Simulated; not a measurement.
# Na2C4Ag2F4, revPBE: a self-consistent calculation at fixed positions

Program: an electronic-structure code (development build), plane waves with its own PAW datasets. The cell is a known structure type with other elements put in, then strained and with its atoms displaced. It was generated, and needn't be a real material.

## Input

Lengths are in Å, energies in eV and positions fractional. Keys for the starting density, mixing and convergence are left out.

```yaml
crystal:
  lattice:
    - [-0.021659, 3.834667, -0.035643]
    - [3.387051, -1.936518, 0.035841]
    - [0.542464, 0.162918, -18.333766]
  atoms:
    - { symbol: Na, position: [0.950248, 0.986625, 0.254365] }
    - { symbol: Na, position: [0.030068, 0.974275, 0.749936] }
    - { symbol: C, position: [0.784526, 0.387268, 0.889223] }
    - { symbol: C, position: [0.425395, 0.58197, 0.611814] }
    - { symbol: C, position: [0.17085, 0.566295, 0.11372] }
    - { symbol: C, position: [0.553961, 0.355709, 0.391788] }
    - { symbol: Ag, position: [0.486562, 0.503818, 0.501286] }
    - { symbol: Ag, position: [0.999406, 0.51562, 0.998031] }
    - { symbol: F, position: [0.698676, 0.343827, 0.827353] }
    - { symbol: F, position: [0.379998, 0.700936, 0.680162] }
    - { symbol: F, position: [0.275282, 0.660577, 0.167314] }
    - { symbol: F, position: [0.649458, 0.345403, 0.335397] }
kpoints:
  mp_grid: { grid: [5, 5, 1], shift: [0.5, 0.0, 0.0] }
magnetization:
  spin_polarized: false
scf:
  occupations: { method: gaussian, width: 0.0607 }
  lower_state_search: "off"
hamiltonian:
  pseudopotentials: { kind: paw }
  xc: revpbe
basis:
  ecutwfc: 420
```

## Result

- Free energy: -22389.3834 eV per cell, -1865.7819 eV per atom (its zero depends on the PAW datasets)
- Energy extrapolated to zero smearing: -22389.3687 eV per cell
- Valence electrons: 100
- k-points at the start of the run: 13
- Spin: not polarised

Electrons near each atom are the smooth valence density's integral over a sphere (radii in Å: Na 1.40, C 1.06, Ag 1.40, F 0.96). The spheres may overlap, only waves up to 11 Å⁻¹ are summed, and the values aren't ionic charges.

| Atom | Electrons |
|---|---|
| Na 1 | 8.24 |
| Na 2 | 8.17 |
| C 3 | 4.83 |
| C 4 | 3.85 |
| C 5 | 5.59 |
| C 6 | 5.37 |
| Ag 7 | 17.98 |
| Ag 8 | 17.91 |
| F 9 | 7.04 |
| F 10 | 6.82 |
| F 11 | 7.19 |
| F 12 | 7.15 |

Long-wave Fourier components of the smooth valence density, as its integral over the cell times exp(-iG·r), in electrons:

| h k l | d, Å | Re | Im |
|---|---|---|---|
| 0 0 1 | 18.334 | -0.14 | 0.85 |
| 0 0 2 | 9.167 | 7.31 | 0.98 |
| 0 0 3 | 6.111 | 0.40 | -1.37 |
| 0 0 4 | 4.583 | 25.0 | 0.67 |
| 0 0 5 | 3.667 | -1.54 | 3.54 |
| 0 1 0 | 3.375 | -32.1 | 2.78 |
| 1 -1 0 | 3.351 | -0.35 | -1.92 |
| 0 1 1 | 3.334 | -2.57 | 1.75 |
| 1 0 0 | 3.317 | 0.68 | 0.07 |
| 0 1 -1 | 3.305 | 0.48 | 0.83 |
| 1 -1 1 | 3.299 | -32.0 | -2.23 |
| 1 -1 -1 | 3.294 | -34.3 | -2.41 |
| 1 0 1 | 3.280 | 33.0 | -1.13 |
| 1 0 -1 | 3.248 | 33.5 | 2.45 |

This state isn't known to be the ground state.
